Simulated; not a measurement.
# Fe4Na4F8, r2SCAN: a self-consistent calculation at fixed positions

Program: an electronic-structure code (development build), plane waves with its own PAW datasets. The cell is a known structure type with other elements put in, at an estimated volume. It was generated, and needn't be a real material.

## Input

Lengths are in Å, energies in eV and positions fractional. Keys for the starting density, mixing and convergence are left out.

```yaml
crystal:
  lattice:
    - [5.874208, 0.0, 0.0]
    - [0.0, 7.390399, 0.0]
    - [0.0, 0.0, 5.568691]
  atoms:
    - { symbol: Fe, position: [0.062, 0.13, 0.0] }
    - { symbol: Fe, position: [0.938, 0.87, 0.5] }
    - { symbol: Fe, position: [0.438, 0.63, 0.5] }
    - { symbol: Fe, position: [0.562, 0.37, 0.0] }
    - { symbol: Na, position: [0.416, 0.151, 0.489] }
    - { symbol: Na, position: [0.584, 0.849, 0.989] }
    - { symbol: Na, position: [0.084, 0.651, 0.989] }
    - { symbol: Na, position: [0.916, 0.349, 0.489] }
    - { symbol: F, position: [0.043, 0.084, 0.339] }
    - { symbol: F, position: [0.957, 0.916, 0.839] }
    - { symbol: F, position: [0.457, 0.584, 0.839] }
    - { symbol: F, position: [0.543, 0.416, 0.339] }
    - { symbol: F, position: [0.38, 0.153, 0.927] }
    - { symbol: F, position: [0.62, 0.847, 0.427] }
    - { symbol: F, position: [0.12, 0.653, 0.427] }
    - { symbol: F, position: [0.88, 0.347, 0.927] }
kpoints:
  mp_grid: { grid: [3, 3, 3], shift: [0.0, 0.0, 0.5] }
magnetization:
  spin_polarized: false
scf:
  occupations: { method: fermi_dirac }
  lower_state_search: "off"
hamiltonian:
  pseudopotentials: { kind: paw }
  xc: r2scan
basis:
  ecutwfc: 500
```

## Result

- Free energy: -30368.7313 eV per cell, -1898.0457 eV per atom (its zero depends on the PAW datasets)
- Energy extrapolated to zero smearing: -30368.4185 eV per cell
- Valence electrons: 156
- k-points at the start of the run: 8
- Spin: not polarised

Electrons near each atom are the smooth valence density's integral over a sphere (radii in Å: Fe 1.40, Na 1.40, F 0.96). The spheres may overlap, only waves up to 11 Å⁻¹ are summed, and the values aren't ionic charges.

| Atom | Electrons |
|---|---|
| Fe 1 | 16.00 |
| Fe 2 | 16.00 |
| Fe 3 | 16.00 |
| Fe 4 | 16.00 |
| Na 5 | 8.27 |
| Na 6 | 8.27 |
| Na 7 | 8.27 |
| Na 8 | 8.27 |
| F 9 | 6.78 |
| F 10 | 6.78 |
| F 11 | 6.78 |
| F 12 | 6.78 |
| F 13 | 6.75 |
| F 14 | 6.75 |
| F 15 | 6.75 |
| F 16 | 6.75 |

Long-wave Fourier components of the smooth valence density, as its integral over the cell times exp(-iG·r), in electrons:

| h k l | d, Å | Re | Im |
|---|---|---|---|
| 1 1 0 | 4.598 | 29.7 | 0.00 |
| 1 -1 0 | 4.598 | 29.7 | 0.00 |
| 0 1 1 | 4.447 | -3.33 | -26.6 |
| 0 1 -1 | 4.447 | 3.33 | -26.6 |
| 0 2 0 | 3.695 | -8.70 | 0.00 |
| 1 1 1 | 3.546 | -1.09 | -10.0 |
| 1 1 -1 | 3.546 | 1.09 | -10.0 |
| 1 -1 1 | 3.546 | -1.09 | -10.0 |
| 1 -1 -1 | 3.546 | 1.09 | -10.0 |
| 1 2 0 | 3.128 | -50.2 | 0.00 |
| 1 -2 0 | 3.128 | 50.2 | 0.00 |
| 2 0 0 | 2.937 | 65.1 | 0.00 |
| 0 0 2 | 2.784 | 73.0 | 39.2 |
| 2 1 0 | 2.729 | 7.54 | 0.00 |

This state isn't known to be the ground state.
